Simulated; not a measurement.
# WCl6Ag2, PBEsol with spin-orbit coupling: a self-consistent calculation at fixed positions

Program: an electronic-structure code (development build), plane waves with its own PAW datasets. The cell is a known structure type with other elements put in, then strained and with its atoms displaced. It was generated, and needn't be a real material.

## Input

Lengths are in Å, energies in eV and positions fractional. Keys for the starting density, mixing and convergence are left out.

```yaml
crystal:
  lattice:
    - [-0.003315, 4.849639, 4.8916]
    - [4.855596, -0.004602, 4.892887]
    - [4.829205, 4.824535, 0.021789]
  atoms:
    - { symbol: W, position: [0.994376, 0.003831, 0.014927] }
    - { symbol: Cl, position: [0.764627, 0.247659, 0.237132] }
    - { symbol: Cl, position: [0.237892, 0.778039, 0.234273] }
    - { symbol: Cl, position: [0.20319, 0.762439, 0.795468] }
    - { symbol: Cl, position: [0.778307, 0.219502, 0.785637] }
    - { symbol: Cl, position: [0.236701, 0.260299, 0.750329] }
    - { symbol: Cl, position: [0.752336, 0.766998, 0.240263] }
    - { symbol: Ag, position: [0.229051, 0.269801, 0.246346] }
    - { symbol: Ag, position: [0.782652, 0.754115, 0.725917] }
kpoints:
  mp_grid: { grid: [3, 3, 3], shift: [0.5, 0.0, 0.0] }
magnetization:
  noncollinear: true
  spin_orbit: true
scf:
  occupations: { method: fermi_dirac }
hamiltonian:
  pseudopotentials: { kind: paw_fr }
  xc: pbesol
basis:
  ecutwfc: 420
```

## Result

- Free energy: -31697.4435 eV per cell, -3521.9382 eV per atom (its zero depends on the PAW datasets)
- Energy extrapolated to zero smearing: -31697.3578 eV per cell
- Valence electrons: 94
- k-points at the start of the run: 14
- Spin: spinor wavefunctions, with every site's spin moment under 0.01 μB

Electrons near each atom are the smooth valence density's integral over a sphere (radii in Å: W 1.40, Cl 1.28, Ag 1.40). The spheres may overlap, only waves up to 11 Å⁻¹ are summed, and the values aren't ionic charges.

| Atom | Electrons |
|---|---|
| W 1 | 12.91 |
| Cl 2 | 6.26 |
| Cl 3 | 6.27 |
| Cl 4 | 6.29 |
| Cl 5 | 6.36 |
| Cl 6 | 6.17 |
| Cl 7 | 6.22 |
| Ag 8 | 17.67 |
| Ag 9 | 17.67 |

Long-wave Fourier components of the smooth valence density, as its integral over the cell times exp(-iG·r), in electrons:

| h k l | d, Å | Re | Im |
|---|---|---|---|
| 0 1 0 | 5.618 | 12.5 | -0.18 |
| 1 0 0 | 5.616 | 21.0 | 0.34 |
| 1 1 1 | 5.611 | 11.4 | -1.04 |
| 0 0 1 | 5.578 | 13.3 | -1.54 |
| 1 1 0 | 4.881 | -10.4 | 4.50 |
| 0 1 1 | 4.844 | -10.2 | -1.41 |
| 1 0 1 | 4.839 | -9.91 | -0.38 |
| 1 2 1 | 3.446 | 27.4 | -3.01 |
| 2 1 1 | 3.444 | 27.0 | -0.34 |
| 1 -1 0 | 3.434 | 27.5 | 1.91 |
| 1 0 -1 | 3.430 | 27.2 | -3.73 |
| 0 1 -1 | 3.429 | 27.6 | -2.89 |
| 1 1 2 | 3.413 | 27.9 | 2.73 |
| 2 2 1 | 2.945 | 10.3 | -1.09 |

This state isn't known to be the ground state.
